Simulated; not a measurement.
# In3Mg3La3, r2SCAN: a self-consistent calculation at fixed positions

Program: an electronic-structure code (development build), plane waves with its own PAW datasets. The cell is a known structure type with other elements put in, then strained and with its atoms displaced. It was generated, and needn't be a real material.

## Input

Lengths are in Å, energies in eV and positions fractional. Keys for the starting density, mixing and convergence are left out.

```yaml
crystal:
  lattice:
    - [4.07616, 6.815491, 0.143196]
    - [-3.867125, 6.694804, 0.055617]
    - [0.05306, 0.069543, 4.689904]
  atoms:
    - { symbol: In, position: [0.655626, 0.643997, 0.543303] }
    - { symbol: In, position: [0.29862, 0.371472, 0.533999] }
    - { symbol: Mg, position: [0.729465, 0.258274, 0.522836] }
    - { symbol: Mg, position: [0.267912, 0.016179, 0.564745] }
    - { symbol: Mg, position: [0.951445, 0.803247, 0.512243] }
    - { symbol: In, position: [0.016327, 0.992669, 0.040366] }
    - { symbol: La, position: [0.422163, 0.543705, 0.006758] }
    - { symbol: La, position: [0.623173, 0.977714, 0.025482] }
    - { symbol: La, position: [0.968893, 0.439208, 0.015592] }
kpoints:
  mp_grid: { grid: [3, 3, 4], shift: [0.0, 0.0, 0.5] }
magnetization:
  spin_polarized: false
scf:
  occupations: { method: gaussian, width: 0.1145 }
  lower_state_search: "off"
hamiltonian:
  pseudopotentials: { kind: paw }
  xc: r2scan
basis:
  ecutwfc: 500
```

## Result

- Free energy: -41412.1676 eV per cell, -4601.3520 eV per atom (its zero depends on the PAW datasets)
- Energy extrapolated to zero smearing: -41412.1546 eV per cell
- Valence electrons: 102
- k-points at the start of the run: 18
- Spin: not polarised

Electrons near each atom are the smooth valence density's integral over a sphere (radii in Å: In 1.40, Mg 1.40, La 1.40). The spheres may overlap, only waves up to 11 Å⁻¹ are summed, and the values aren't ionic charges.

| Atom | Electrons |
|---|---|
| In 1 | 11.68 |
| In 2 | 11.65 |
| Mg 3 | 8.95 |
| Mg 4 | 8.84 |
| Mg 5 | 8.94 |
| In 6 | 11.58 |
| La 7 | 8.22 |
| La 8 | 8.18 |
| La 9 | 8.18 |

Long-wave Fourier components of the smooth valence density, as its integral over the cell times exp(-iG·r), in electrons:

| h k l | d, Å | Re | Im |
|---|---|---|---|
| 1 0 0 | 6.936 | 2.61 | 3.85 |
| 0 1 0 | 6.755 | 0.10 | 0.17 |
| 1 1 0 | 6.751 | 4.00 | 1.66 |
| 0 0 1 | 4.688 | -13.7 | 5.49 |
| 1 -1 0 | 3.970 | 19.0 | -3.84 |
| 2 1 0 | 3.967 | 8.53 | 7.38 |
| 1 0 1 | 3.946 | 9.53 | -4.16 |
| 1 1 1 | 3.904 | 9.00 | -2.52 |
| 1 2 0 | 3.865 | 9.87 | -4.07 |
| 0 1 -1 | 3.858 | 5.70 | 3.36 |
| 0 1 1 | 3.844 | 6.54 | -0.88 |
| 1 0 -1 | 3.824 | 5.40 | 3.57 |
| 1 1 -1 | 3.799 | 2.62 | 2.59 |
| 2 0 0 | 3.468 | -3.02 | 0.36 |

This state isn't known to be the ground state.
